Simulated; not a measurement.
# Ca2I4, PBE: a self-consistent calculation at fixed positions

Program: an electronic-structure code (development build), plane waves with its own PAW datasets. The cell is a crystal's, with a point defect. It was generated, and needn't be a real material.

## Input

Lengths are in Å, energies in eV and positions fractional. Keys for the starting density, mixing and convergence are left out.

```yaml
crystal:
  lattice:
    - [6.821511, 3.934111, 0.003056]
    - [-2.27797, 3.941269, 0.00272]
    - [2.272031, 3.94272, 7.075029]
  atoms:
    - { symbol: Ca, position: [0.028009, 0.989058, 0.982701] }
    - { symbol: I, position: [0.548047, 0.45198, 0.975535] }
    - { symbol: I, position: [0.094542, 0.319589, 0.228292] }
    - { symbol: I, position: [0.566692, 0.919224, 0.245491] }
    - { symbol: I, position: [0.42313, 0.162759, 0.79693] }
    - { symbol: Ca, position: [0.936491, 0.61718, 0.775011] }
kpoints:
  mp_grid: { grid: [3, 4, 3], shift: [0.0, 0.5, 0.5] }
magnetization:
  spin_polarized: false
scf:
  occupations: { method: fermi_dirac }
  lower_state_search: "off"
hamiltonian:
  pseudopotentials: { kind: paw }
  xc: pbe
basis:
  ecutwfc: 420
```

## Result

- Free energy: -33685.3365 eV per cell, -5614.2228 eV per atom (its zero depends on the PAW datasets)
- Energy extrapolated to zero smearing: -33685.2430 eV per cell
- Valence electrons: 88
- k-points at the start of the run: 18
- Spin: not polarised

Electrons near each atom are the smooth valence density's integral over a sphere (radii in Å: Ca 1.40, I 1.40). The spheres may overlap, only waves up to 11 Å⁻¹ are summed, and the values aren't ionic charges.

| Atom | Electrons |
|---|---|
| Ca 1 | 8.53 |
| I 2 | 15.23 |
| I 3 | 15.12 |
| I 4 | 15.10 |
| I 5 | 15.17 |
| Ca 6 | 8.49 |

Long-wave Fourier components of the smooth valence density, as its integral over the cell times exp(-iG·r), in electrons:

| h k l | d, Å | Re | Im |
|---|---|---|---|
| 0 0 1 | 7.072 | 31.9 | -4.17 |
| 1 0 1 | 6.883 | -6.47 | -4.67 |
| 1 0 0 | 6.878 | -13.1 | -3.01 |
| 0 1 1 | 4.335 | -3.30 | -12.8 |
| 0 1 0 | 4.332 | 2.19 | -15.2 |
| 1 0 2 | 4.046 | -0.41 | -2.09 |
| 1 0 -1 | 4.044 | -6.74 | 4.77 |
| 1 -1 0 | 3.943 | 7.66 | -4.83 |
| 1 1 1 | 3.939 | -2.45 | 9.46 |
| 2 0 1 | 3.937 | -13.9 | -6.78 |
| 0 0 2 | 3.536 | -21.1 | 9.65 |
| 1 -1 -1 | 3.445 | -23.0 | -14.2 |
| 1 1 2 | 3.444 | 45.6 | -0.01 |
| 1 -1 1 | 3.443 | 52.1 | -6.27 |

This state isn't known to be the ground state.
